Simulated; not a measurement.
# RbHgBi3, HSE06 with spin-orbit coupling: a self-consistent calculation at fixed positions

Program: an electronic-structure code (development build), plane waves with its own PAW datasets. The cell is a known structure type with other elements put in, at an estimated volume. It was generated, and needn't be a real material.

## Input

Lengths are in Å, energies in eV and positions fractional. Keys for the starting density, mixing and convergence are left out.

```yaml
crystal:
  lattice:
    - [5.296065, 0.0, 0.0]
    - [0.0, 5.296065, 0.0]
    - [0.0, 0.0, 5.296065]
  atoms:
    - { symbol: Rb, position: [0.0, 0.0, 0.0] }
    - { symbol: Hg, position: [0.5, 0.5, 0.5] }
    - { symbol: Bi, position: [0.0, 0.5, 0.5] }
    - { symbol: Bi, position: [0.5, 0.0, 0.5] }
    - { symbol: Bi, position: [0.5, 0.5, 0.0] }
kpoints:
  mp_grid: { grid: [2, 2, 2], shift: [0, 0, 0] }
magnetization:
  noncollinear: true
  spin_orbit: true
scf:
  occupations: { method: fermi_dirac, width: 0.0948 }
hamiltonian:
  pseudopotentials: { kind: paw_fr }
  xc: hse06
basis:
  ecutwfc: 420
```

## Result

The hybrid ran on the mesh above. Its free energy and density were then corrected to a 4×4×4 mesh, by adding the change that a PBE run showed between the two meshes.

- Free energy: -54336.5748 eV per cell, -10867.3150 eV per atom (its zero depends on the PAW datasets)
- Valence electrons: 74
- k-points at the start of the run: 4
- Spin: spinor wavefunctions, with every site's spin moment under 0.01 μB

Electrons near each atom are the smooth valence density's integral over a sphere (radii in Å: Rb 1.40, Hg 1.40, Bi 1.40). The spheres may overlap, only waves up to 11 Å⁻¹ are summed, and the values aren't ionic charges.

| Atom | Electrons |
|---|---|
| Rb 1 | 7.50 |
| Hg 2 | 19.15 |
| Bi 3 | 13.00 |
| Bi 4 | 13.00 |
| Bi 5 | 13.00 |

Long-wave Fourier components of the smooth valence density, as its integral over the cell times exp(-iG·r), in electrons:

| h k l | d, Å | Re | Im |
|---|---|---|---|
| 0 0 1 | 5.296 | -22.1 | 0.00 |
| 0 1 0 | 5.296 | -22.1 | 0.00 |
| 1 0 0 | 5.296 | -22.1 | 0.00 |
| 0 1 1 | 3.745 | 10.1 | 0.00 |
| 0 1 -1 | 3.745 | 10.1 | 0.00 |
| 1 0 1 | 3.745 | 10.1 | 0.00 |
| 1 0 -1 | 3.745 | 10.1 | 0.00 |
| 1 1 0 | 3.745 | 10.1 | 0.00 |
| 1 -1 0 | 3.745 | 10.1 | 0.00 |
| 1 1 1 | 3.058 | 15.7 | 0.00 |
| 1 1 -1 | 3.058 | 15.7 | 0.00 |
| 1 -1 1 | 3.058 | 15.7 | 0.00 |
| 1 -1 -1 | 3.058 | 15.7 | 0.00 |
| 0 0 2 | 2.648 | 35.0 | 0.00 |

This state isn't known to be the ground state.
